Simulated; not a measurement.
# F5TiRb2K, PBE: a self-consistent calculation at fixed positions

Program: an electronic-structure code (development build), plane waves with its own PAW datasets. The cell is a crystal's, with a point defect. It was generated, and needn't be a real material.

## Input

Lengths are in Å, energies in eV and positions fractional. Keys for the starting density, mixing and convergence are left out.

```yaml
crystal:
  lattice:
    - [0.002207, 4.426278, 4.431207]
    - [4.432229, 0.001992, 4.431423]
    - [4.435033, 4.429298, -0.000812]
  atoms:
    - { symbol: F, position: [0.796973, 0.203054, 0.224584] }
    - { symbol: F, position: [0.212221, 0.76993, 0.230324] }
    - { symbol: F, position: [0.224999, 0.788777, 0.785269] }
    - { symbol: F, position: [0.775921, 0.211765, 0.786668] }
    - { symbol: F, position: [0.776381, 0.769697, 0.236318] }
    - { symbol: Ti, position: [0.986352, 0.007471, 0.007877] }
    - { symbol: Rb, position: [0.249499, 0.240949, 0.24786] }
    - { symbol: Rb, position: [0.761031, 0.73379, 0.747904] }
    - { symbol: K, position: [0.494805, 0.506236, 0.492566] }
kpoints:
  mp_grid: { grid: [4, 4, 4], shift: [0.0, 0.0, 0.0] }
magnetization:
  spin_polarized: false
scf:
  occupations: { method: fermi_dirac }
  lower_state_search: "off"
hamiltonian:
  pseudopotentials: { kind: paw }
  xc: pbe
basis:
  ecutwfc: 420
```

## Result

- Free energy: -14623.9546 eV per cell, -1624.8838 eV per atom (its zero depends on the PAW datasets)
- Energy extrapolated to zero smearing: -14623.8205 eV per cell
- Valence electrons: 74
- k-points at the start of the run: 36
- Spin: not polarised

Electrons near each atom are the smooth valence density's integral over a sphere (radii in Å: F 0.96, Ti 1.40, Rb 1.40, K 1.40). The spheres may overlap, only waves up to 11 Å⁻¹ are summed, and the values aren't ionic charges.

| Atom | Electrons |
|---|---|
| F 1 | 6.75 |
| F 2 | 6.72 |
| F 3 | 6.72 |
| F 4 | 6.73 |
| F 5 | 6.72 |
| Ti 6 | 11.76 |
| Rb 7 | 7.46 |
| Rb 8 | 7.46 |
| K 9 | 7.94 |

Long-wave Fourier components of the smooth valence density, as its integral over the cell times exp(-iG·r), in electrons:

| h k l | d, Å | Re | Im |
|---|---|---|---|
| 0 0 1 | 5.118 | 7.91 | -7.36 |
| 1 1 1 | 5.117 | 9.27 | 5.75 |
| 0 1 0 | 5.114 | 8.94 | 6.44 |
| 1 0 0 | 5.114 | 9.62 | 6.71 |
| 0 1 1 | 4.433 | 11.6 | -2.06 |
| 1 1 0 | 4.432 | 22.7 | 2.12 |
| 1 0 1 | 4.427 | 10.9 | -0.53 |
| 1 0 -1 | 3.134 | 16.8 | 3.27 |
| 1 1 2 | 3.134 | 6.41 | 1.18 |
| 1 2 1 | 3.134 | 17.3 | 4.15 |
| 0 1 -1 | 3.132 | 16.6 | 0.72 |
| 2 1 1 | 3.132 | 16.8 | 0.71 |
| 1 -1 0 | 3.131 | 6.72 | 1.29 |
| 0 1 2 | 2.674 | -2.05 | -6.19 |

This state isn't known to be the ground state.
